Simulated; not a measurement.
# FeS2Li, HSE06: a self-consistent calculation at fixed positions

Program: an electronic-structure code (development build), plane waves with its own PAW datasets. The cell is a known structure type with other elements put in, at an estimated volume. It was generated, and needn't be a real material.

## Input

Lengths are in Å, energies in eV and positions fractional. Keys for the starting density, mixing and convergence are left out.

```yaml
crystal:
  lattice:
    - [3.394521, 0.0, 0.0]
    - [-1.69726, 2.939743, 0.0]
    - [0.0, 0.0, 5.676526]
  atoms:
    - { symbol: Fe, position: [0.0, 0.0, 0.0], spin: 4.0 }
    - { symbol: S, position: [0.3333, 0.6667, 0.25] }
    - { symbol: S, position: [0.6667, 0.3333, 0.75] }
    - { symbol: Li, position: [0.0, 0.0, 0.5] }
kpoints:
  mp_grid: { grid: [6, 6, 3], shift: [0, 0, 0] }
magnetization:
  spin_polarized: true
scf:
  occupations: { method: fermi_dirac }
hamiltonian:
  pseudopotentials: { kind: paw }
  xc: hse06
basis:
  ecutwfc: 420
```

## Result

- Free energy: -6492.1556 eV per cell, -1623.0389 eV per atom (its zero depends on the PAW datasets)
- Energy extrapolated to zero smearing: -6492.1514 eV per cell
- Valence electrons: 31
- k-points at the start of the run: 34
- Spin: collinear
- Total spin moment of the cell: about 5.0 μB

Electrons near each atom are the smooth valence density's integral over a sphere (radii in Å: Fe 1.40, S 1.32, Li 1.40). The spheres may overlap, only waves up to 11 Å⁻¹ are summed, and the values aren't ionic charges. The spin moments are the program's own, from other spheres that don't overlap.

| Atom | Electrons | Spin moment, μB |
|---|---|---|
| Fe 1 | 15.35 | 3.95 |
| S 2 | 5.53 | 0.33 |
| S 3 | 5.53 | 0.33 |
| Li 4 | 3.24 | 0.03 |

Long-wave Fourier components of the smooth valence density, as its integral over the cell times exp(-iG·r), in electrons:

| h k l | d, Å | Re | Im |
|---|---|---|---|
| 0 0 1 | 5.676 | 11.7 | 0.00 |
| 0 1 0 | 2.940 | 10.4 | 0.00 |
| 1 0 0 | 2.940 | 10.4 | 0.00 |
| 1 -1 0 | 2.940 | 10.3 | 0.00 |
| 0 0 2 | 2.838 | 7.80 | 0.00 |
| 0 1 1 | 2.611 | 12.0 | 0.00 |
| 0 1 -1 | 2.611 | 5.06 | 0.00 |
| 1 0 1 | 2.611 | 5.06 | 0.00 |
| 1 0 -1 | 2.611 | 12.0 | 0.00 |
| 1 -1 1 | 2.611 | 12.0 | 0.00 |
| 1 -1 -1 | 2.611 | 5.06 | 0.00 |
| 0 1 2 | 2.042 | 10.9 | 0.00 |
| 0 1 -2 | 2.042 | 10.8 | 0.00 |
| 1 0 2 | 2.042 | 10.8 | 0.00 |

This state isn't known to be the ground state. A hybrid can settle in a wrong state on a partly filled d or f shell, so these values are doubtful.
